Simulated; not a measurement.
# YSi2, r2SCAN: a self-consistent calculation at fixed positions

Program: an electronic-structure code (development build), plane waves with its own PAW datasets. The cell is strained, with displaced atoms. It was generated, and needn't be a real material.

## Input

Lengths are in Å, energies in eV and positions fractional. Keys for the starting density, mixing and convergence are left out.

```yaml
crystal:
  lattice:
    - [3.836425, 0.019208, -0.061741]
    - [-1.901578, 3.448808, 0.015967]
    - [-0.066738, -0.018601, 4.065652]
  atoms:
    - { symbol: "Y", position: [0.998027, 0.012368, 0.000603] }
    - { symbol: Si, position: [0.341104, 0.683232, 0.504854] }
    - { symbol: Si, position: [0.656272, 0.330617, 0.500817] }
kpoints:
  mp_grid: { grid: [5, 5, 5], shift: [0.0, 0.5, 0.5] }
magnetization:
  spin_polarized: false
scf:
  occupations: { method: fermi_dirac }
  lower_state_search: "off"
hamiltonian:
  pseudopotentials: { kind: paw }
  xc: r2scan
basis:
  ecutwfc: 500
```

## Result

- Free energy: -5139.3718 eV per cell, -1713.1239 eV per atom (its zero depends on the PAW datasets)
- Energy extrapolated to zero smearing: -5139.3397 eV per cell
- Valence electrons: 19
- k-points at the start of the run: 63
- Spin: not polarised

Electrons near each atom are the smooth valence density's integral over a sphere (radii in Å: Y 1.40, Si 1.40). The spheres may overlap, only waves up to 11 Å⁻¹ are summed, and the values aren't ionic charges.

| Atom | Electrons |
|---|---|
| Y 1 | 8.97 |
| Si 2 | 3.86 |
| Si 3 | 3.86 |

Long-wave Fourier components of the smooth valence density, as its integral over the cell times exp(-iG·r), in electrons:

| h k l | d, Å | Re | Im |
|---|---|---|---|
| 0 0 1 | 4.064 | 2.94 | 0.05 |
| 0 1 0 | 3.458 | 4.72 | -0.42 |
| 1 0 0 | 3.368 | 4.32 | 0.06 |
| 1 -1 0 | 3.340 | 4.41 | 0.46 |
| 0 1 -1 | 2.645 | 5.07 | -0.35 |
| 1 0 -1 | 2.636 | 5.20 | 0.09 |
| 0 1 1 | 2.623 | 4.95 | -0.39 |
| 1 -1 -1 | 2.611 | 5.04 | 0.46 |
| 1 0 1 | 2.552 | 4.88 | 0.03 |
| 1 -1 1 | 2.550 | 4.76 | 0.38 |
| 0 0 2 | 2.032 | 2.95 | -0.03 |
| 1 1 0 | 1.984 | 2.79 | -0.18 |
| 1 -2 0 | 1.968 | 2.65 | 0.45 |
| 2 -1 0 | 1.917 | 2.41 | 0.25 |

This state isn't known to be the ground state.
